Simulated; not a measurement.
# Si4Eu2Au4ReN2F6, PBE: a self-consistent calculation at fixed positions

Program: an electronic-structure code (development build), plane waves with its own PAW datasets. The cell is a stack of two films. It was generated, and needn't be a real material.

## Input

Lengths are in Å, energies in eV and positions fractional. Keys for the starting density, mixing and convergence are left out.

```yaml
crystal:
  lattice:
    - [5.778931, 0.02265, -0.006096]
    - [-2.746703, 6.065122, -0.033905]
    - [-0.009843, -0.057866, 9.757005]
  atoms:
    - { symbol: Si, position: [0.827523, 0.022768, 0.192377] }
    - { symbol: Si, position: [0.286206, 0.509354, 0.483544] }
    - { symbol: Si, position: [0.017177, 0.818447, 0.212379] }
    - { symbol: Si, position: [0.504201, 0.28511, 0.49278] }
    - { symbol: Eu, position: [0.362092, 0.382859, 0.196526] }
    - { symbol: Eu, position: [0.884783, 0.894238, 0.479376] }
    - { symbol: Au, position: [0.38623, 0.892083, 0.065078] }
    - { symbol: Au, position: [0.889313, 0.392894, 0.339971] }
    - { symbol: Au, position: [0.86099, 0.390793, 0.061556] }
    - { symbol: Au, position: [0.380385, 0.867429, 0.341226] }
    - { symbol: Re, position: [0.510694, 0.174136, 0.68493] }
    - { symbol: "N", position: [0.260735, 0.657769, 0.817303] }
    - { symbol: "N", position: [0.974242, 0.097085, 0.925075] }
    - { symbol: F, position: [0.472669, 0.095592, 0.90165] }
    - { symbol: F, position: [0.826787, 0.359226, 0.706243] }
    - { symbol: F, position: [0.376853, 0.338331, 0.733518] }
    - { symbol: F, position: [0.669425, 0.963395, 0.655068] }
    - { symbol: F, position: [0.21922, 0.986193, 0.649387] }
    - { symbol: F, position: [0.757618, 0.663725, 0.860527] }
kpoints:
  mp_grid: { grid: [4, 3, 2], shift: [0.5, 0.0, 0.0] }
magnetization:
  spin_polarized: false
scf:
  occupations: { method: fermi_dirac }
  lower_state_search: "off"
hamiltonian:
  pseudopotentials: { kind: paw }
  xc: pbe
basis:
  ecutwfc: 420
```

## Result

- Free energy: -89127.8465 eV per cell, -4690.9393 eV per atom (its zero depends on the PAW datasets)
- Energy extrapolated to zero smearing: -89126.7963 eV per cell
- Valence electrons: 193
- k-points at the start of the run: 12
- Spin: not polarised

Electrons near each atom are the smooth valence density's integral over a sphere (radii in Å: Si 1.40, Eu 1.40, Au 1.40, Re 1.40, N 1.02, F 0.96). The spheres may overlap, only waves up to 11 Å⁻¹ are summed, and the values aren't ionic charges.

| Atom | Electrons |
|---|---|
| Si 1 | 3.48 |
| Si 2 | 3.24 |
| Si 3 | 3.73 |
| Si 4 | 4.22 |
| Eu 5 | 14.68 |
| Eu 6 | 14.74 |
| Au 7 | 17.88 |
| Au 8 | 17.94 |
| Au 9 | 17.67 |
| Au 10 | 17.99 |
| Re 11 | 16.33 |
| N 12 | 4.07 |
| N 13 | 4.12 |
| F 14 | 6.72 |
| F 15 | 6.81 |
| F 16 | 6.95 |
| F 17 | 6.75 |
| F 18 | 6.97 |
| F 19 | 6.50 |

Long-wave Fourier components of the smooth valence density, as its integral over the cell times exp(-iG·r), in electrons:

| h k l | d, Å | Re | Im |
|---|---|---|---|
| 0 0 1 | 9.757 | -1.25 | -15.3 |
| 0 1 0 | 6.075 | 13.7 | -15.9 |
| 1 0 0 | 5.274 | -16.6 | 2.53 |
| 0 1 -1 | 5.185 | -22.0 | -18.7 |
| 1 -1 0 | 5.163 | -40.6 | -15.6 |
| 0 1 1 | 5.130 | -2.50 | 9.25 |
| 0 0 2 | 4.878 | -11.3 | -6.19 |
| 1 0 -1 | 4.652 | 2.81 | 6.06 |
| 1 0 1 | 4.626 | -15.0 | -16.8 |
| 1 -1 1 | 4.570 | -0.98 | 14.8 |
| 1 -1 -1 | 4.557 | -29.3 | -17.2 |
| 0 1 -2 | 3.826 | 34.7 | 22.8 |
| 0 1 2 | 3.782 | -1.50 | 12.5 |
| 1 0 -2 | 3.593 | 23.2 | 0.49 |

This state isn't known to be the ground state.
